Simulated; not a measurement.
# BrI2NLi6, BLYP: a self-consistent calculation at fixed positions

Program: an electronic-structure code (development build), plane waves with its own PAW datasets. The cell matches entry 4004106 of the Crystallography Open Database, at 0.987 times its volume per atom.

## Input

Lengths are in Å, energies in eV and positions fractional. Keys for the starting density, mixing and convergence are left out.

```yaml
crystal:
  lattice:
    - [0.0, 4.610659, 4.610659]
    - [4.610659, 0.0, 4.610659]
    - [4.610659, 4.610659, 0.0]
  atoms:
    - { symbol: Br, position: [0.0, 0.0, 0.0] }
    - { symbol: I, position: [0.75, 0.75, 0.75] }
    - { symbol: I, position: [0.25, 0.25, 0.25] }
    - { symbol: "N", position: [0.5, 0.5, 0.5] }
    - { symbol: Li, position: [0.6834, 0.3166, 0.6834] }
    - { symbol: Li, position: [0.6834, 0.3166, 0.3166] }
    - { symbol: Li, position: [0.3166, 0.6834, 0.3166] }
    - { symbol: Li, position: [0.3166, 0.6834, 0.6834] }
    - { symbol: Li, position: [0.6834, 0.6834, 0.3166] }
    - { symbol: Li, position: [0.3166, 0.3166, 0.6834] }
kpoints:
  mp_grid: { grid: [4, 4, 4], shift: [0.0, 0.0, 0.0] }
magnetization:
  spin_polarized: false
scf:
  occupations: { method: fermi_dirac }
  lower_state_search: "off"
hamiltonian:
  pseudopotentials: { kind: paw }
  xc: blyp
basis:
  ecutwfc: 420
```

## Result

- Free energy: -19480.4633 eV per cell, -1948.0463 eV per atom (its zero depends on the PAW datasets)
- Energy extrapolated to zero smearing: -19480.4633 eV per cell
- Valence electrons: 64
- k-points at the start of the run: 8
- Spin: not polarised

Electrons near each atom are the smooth valence density's integral over a sphere (radii in Å: Br 1.40, I 1.40, N 1.02, Li 1.40). The spheres may overlap, only waves up to 11 Å⁻¹ are summed, and the values aren't ionic charges.

| Atom | Electrons |
|---|---|
| Br 1 | 6.13 |
| I 2 | 15.14 |
| I 3 | 15.14 |
| N 4 | 5.19 |
| Li 5 | 3.51 |
| Li 6 | 3.51 |
| Li 7 | 3.51 |
| Li 8 | 3.51 |
| Li 9 | 3.51 |
| Li 10 | 3.51 |

Long-wave Fourier components of the smooth valence density, as its integral over the cell times exp(-iG·r), in electrons:

| h k l | d, Å | Re | Im |
|---|---|---|---|
| 0 0 1 | 5.324 | -5.34 | 0.00 |
| 0 1 0 | 5.324 | -5.34 | 0.00 |
| 1 0 0 | 5.324 | -5.34 | 0.00 |
| 1 1 1 | 5.324 | -5.34 | 0.00 |
| 0 1 1 | 4.611 | -11.1 | 0.00 |
| 1 0 1 | 4.611 | -11.1 | 0.00 |
| 1 1 0 | 4.611 | -11.1 | 0.00 |
| 0 1 -1 | 3.260 | 28.0 | 0.00 |
| 1 0 -1 | 3.260 | 28.0 | 0.00 |
| 1 1 2 | 3.260 | 28.0 | 0.00 |
| 1 2 1 | 3.260 | 28.0 | 0.00 |
| 1 -1 0 | 3.260 | 28.0 | 0.00 |
| 2 1 1 | 3.260 | 28.0 | 0.00 |
| 0 1 2 | 2.780 | -0.58 | 0.00 |

This state isn't known to be the ground state.
